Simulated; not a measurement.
# NiCr2Se4, a composed functional: a self-consistent calculation at fixed positions

Program: an electronic-structure code (development build), plane waves with its own PAW datasets. The cell is a known structure type with other elements put in, then strained and with its atoms displaced. It was generated, and needn't be a real material.

## Input

Lengths are in Å, energies in eV and positions fractional. Keys for the starting density, mixing and convergence are left out.

```yaml
crystal:
  lattice:
    - [0.001264, 3.495318, 0.033953]
    - [6.150303, 0.002195, 0.0182]
    - [-2.985899, 1.69131, -5.645262]
  atoms:
    - { symbol: Ni, position: [0.496728, 0.516639, 0.992816] }
    - { symbol: Cr, position: [0.240314, 0.764132, 0.50489] }
    - { symbol: Cr, position: [0.749567, 0.227807, 0.486453] }
    - { symbol: Se, position: [0.872594, 0.47139, 0.242105] }
    - { symbol: Se, position: [0.140501, 0.525623, 0.7368] }
    - { symbol: Se, position: [0.3846, 0.944889, 0.230035] }
    - { symbol: Se, position: [0.578012, 0.089936, 0.785281] }
kpoints:
  mp_grid: { grid: [5, 4, 3], shift: [0.5, 0.0, 0.5] }
magnetization:
  spin_polarized: false
scf:
  occupations: { method: fermi_dirac }
  lower_state_search: "off"
hamiltonian:
  pseudopotentials: { kind: paw }
  xc: { exchange: r2scan, correlation: pbe }
basis:
  ecutwfc: 500
```

## Result

- Free energy: -34520.9147 eV per cell, -4931.5592 eV per atom (its zero depends on the PAW datasets)
- Energy extrapolated to zero smearing: -34520.7609 eV per cell
- Valence electrons: 110
- k-points at the start of the run: 31
- Spin: not polarised

Electrons near each atom are the smooth valence density's integral over a sphere (radii in Å: Ni 1.38, Cr 1.40, Se 1.40). The spheres may overlap, only waves up to 11 Å⁻¹ are summed, and the values aren't ionic charges.

| Atom | Electrons |
|---|---|
| Ni 1 | 17.97 |
| Cr 2 | 13.29 |
| Cr 3 | 13.44 |
| Se 4 | 15.23 |
| Se 5 | 15.30 |
| Se 6 | 15.25 |
| Se 7 | 15.20 |

Long-wave Fourier components of the smooth valence density, as its integral over the cell times exp(-iG·r), in electrons:

| h k l | d, Å | Re | Im |
|---|---|---|---|
| 0 0 1 | 5.653 | -3.61 | -0.19 |
| 0 1 0 | 5.431 | -16.0 | -1.23 |
| 0 1 -1 | 5.374 | -20.0 | 2.62 |
| 1 0 0 | 3.357 | -17.2 | -3.15 |
| 1 0 1 | 3.321 | -12.8 | -1.60 |
| 0 1 1 | 3.232 | -7.58 | -1.70 |
| 0 1 -2 | 3.195 | -14.2 | 0.26 |
| 0 2 -1 | 3.075 | 9.63 | -0.09 |
| 1 1 0 | 3.040 | 10.1 | 0.23 |
| 1 -1 1 | 3.037 | 12.0 | 1.50 |
| 0 0 2 | 2.826 | -9.36 | 1.31 |
| 0 2 0 | 2.716 | 27.1 | -5.95 |
| 1 -1 0 | 2.702 | -39.6 | -2.18 |
| 1 1 -1 | 2.689 | 28.4 | -3.01 |

This state isn't known to be the ground state.
